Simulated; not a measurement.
# Ba2CaTeO6, r2SCAN: a self-consistent calculation at fixed positions

Program: an electronic-structure code (development build), plane waves with its own PAW datasets. The cell matches entry 2311579 of the Crystallography Open Database, at 1.004 times its volume per atom.

## Input

Lengths are in Å, energies in eV and positions fractional. Keys for the starting density, mixing and convergence are left out.

```yaml
crystal:
  lattice:
    - [0.0, 4.18300949, 4.18300949]
    - [4.18300949, 0.0, 4.18300949]
    - [4.18300949, 4.18300949, 0.0]
  atoms:
    - { symbol: Ba, position: [0.25, 0.25, 0.25] }
    - { symbol: Ba, position: [0.75, 0.75, 0.75] }
    - { symbol: Ca, position: [0.0, 0.0, 0.0] }
    - { symbol: Te, position: [0.5, 0.5, 0.5] }
    - { symbol: O, position: [0.731, 0.269, 0.269] }
    - { symbol: O, position: [0.269, 0.731, 0.269] }
    - { symbol: O, position: [0.269, 0.731, 0.731] }
    - { symbol: O, position: [0.731, 0.269, 0.731] }
    - { symbol: O, position: [0.269, 0.269, 0.731] }
    - { symbol: O, position: [0.731, 0.731, 0.269] }
kpoints:
  mp_grid: { grid: [4, 4, 4], shift: [0.0, 0.0, 0.0] }
magnetization:
  spin_polarized: false
scf:
  occupations: { method: fermi_dirac, width: 0.1116 }
  lower_state_search: "off"
hamiltonian:
  pseudopotentials: { kind: paw }
  xc: r2scan
basis:
  ecutwfc: 500
```

## Result

- Free energy: -24167.5935 eV per cell, -2416.7593 eV per atom (its zero depends on the PAW datasets)
- Energy extrapolated to zero smearing: -24167.5935 eV per cell
- Valence electrons: 82
- k-points at the start of the run: 8
- Spin: not polarised

Electrons near each atom are the smooth valence density's integral over a sphere (radii in Å: Ba 1.40, Ca 1.40, Te 1.40, O 0.95). The spheres may overlap, only waves up to 11 Å⁻¹ are summed, and the values aren't ionic charges.

| Atom | Electrons |
|---|---|
| Ba 1 | 7.36 |
| Ba 2 | 7.36 |
| Ca 3 | 8.80 |
| Te 4 | 15.31 |
| O 5 | 5.78 |
| O 6 | 5.78 |
| O 7 | 5.78 |
| O 8 | 5.78 |
| O 9 | 5.78 |
| O 10 | 5.78 |

Long-wave Fourier components of the smooth valence density, as its integral over the cell times exp(-iG·r), in electrons:

| h k l | d, Å | Re | Im |
|---|---|---|---|
| 0 0 1 | 4.830 | -8.58 | 0.00 |
| 0 1 0 | 4.830 | -8.58 | 0.00 |
| 1 0 0 | 4.830 | -8.58 | 0.00 |
| 1 1 1 | 4.830 | -8.58 | 0.00 |
| 0 1 1 | 4.183 | 18.5 | 0.00 |
| 1 0 1 | 4.183 | 18.5 | 0.00 |
| 1 1 0 | 4.183 | 18.5 | 0.00 |
| 0 1 -1 | 2.958 | 12.7 | 0.00 |
| 1 0 -1 | 2.958 | 12.7 | 0.00 |
| 1 1 2 | 2.958 | 12.7 | 0.00 |
| 1 2 1 | 2.958 | 12.7 | 0.00 |
| 1 -1 0 | 2.958 | 12.7 | 0.00 |
| 2 1 1 | 2.958 | 12.7 | 0.00 |
| 0 1 2 | 2.522 | -2.09 | 0.00 |

This state isn't known to be the ground state.
